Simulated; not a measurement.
# Au5ZnSe, r2SCAN: a self-consistent calculation at fixed positions

Program: an electronic-structure code (development build), plane waves with its own PAW datasets. The cell is a known structure type with other elements put in, then strained and with its atoms displaced. It was generated, and needn't be a real material.

## Input

Lengths are in Å, energies in eV and positions fractional. Keys for the starting density, mixing and convergence are left out.

```yaml
crystal:
  lattice:
    - [4.089292, 0.029571, -0.001806]
    - [0.029571, 4.101088, 0.012533]
    - [-0.003172, 0.022012, 7.293052]
  atoms:
    - { symbol: Au, position: [0.485543, 0.036691, 0.758813] }
    - { symbol: Au, position: [0.017299, 0.468872, 0.725491] }
    - { symbol: Au, position: [0.557024, 0.969458, 0.303304] }
    - { symbol: Au, position: [0.018173, 0.483691, 0.24747] }
    - { symbol: Au, position: [0.042216, 0.989127, 0.002246] }
    - { symbol: Zn, position: [0.479876, 0.441215, 0.985869] }
    - { symbol: Se, position: [0.973217, 0.039894, 0.528331] }
kpoints:
  mp_grid: { grid: [5, 5, 3], shift: [0.5, 0.0, 0.0] }
magnetization:
  spin_polarized: false
scf:
  occupations: { method: fermi_dirac }
  lower_state_search: "off"
hamiltonian:
  pseudopotentials: { kind: paw }
  xc: r2scan
basis:
  ecutwfc: 500
```

## Result

- Free energy: -74619.1615 eV per cell, -10659.8802 eV per atom (its zero depends on the PAW datasets)
- Energy extrapolated to zero smearing: -74619.1189 eV per cell
- Valence electrons: 123
- k-points at the start of the run: 38
- Spin: not polarised

Electrons near each atom are the smooth valence density's integral over a sphere (radii in Å: Au 1.40, Zn 1.40, Se 1.40). The spheres may overlap, only waves up to 11 Å⁻¹ are summed, and the values aren't ionic charges.

| Atom | Electrons |
|---|---|
| Au 1 | 18.17 |
| Au 2 | 18.13 |
| Au 3 | 17.93 |
| Au 4 | 17.93 |
| Au 5 | 18.03 |
| Zn 6 | 11.42 |
| Se 7 | 15.49 |

Long-wave Fourier components of the smooth valence density, as its integral over the cell times exp(-iG·r), in electrons:

| h k l | d, Å | Re | Im |
|---|---|---|---|
| 0 0 1 | 7.293 | 6.77 | 4.06 |
| 0 1 0 | 4.101 | 17.4 | -10.5 |
| 1 0 0 | 4.089 | 17.6 | -2.37 |
| 0 0 2 | 3.647 | -16.6 | 2.46 |
| 0 1 1 | 3.584 | -0.78 | 1.93 |
| 1 0 -1 | 3.568 | -11.4 | -7.52 |
| 1 0 1 | 3.565 | -0.90 | -8.59 |
| 0 1 -1 | 3.565 | -15.8 | -2.16 |
| 1 1 0 | 2.917 | -16.3 | 3.50 |
| 1 -1 0 | 2.875 | -13.8 | 6.76 |
| 0 1 2 | 2.733 | 12.8 | 5.72 |
| 1 0 -2 | 2.723 | 11.6 | 14.3 |
| 1 0 2 | 2.720 | 7.71 | -18.1 |
| 0 1 -2 | 2.717 | 16.6 | -6.72 |

This state isn't known to be the ground state.
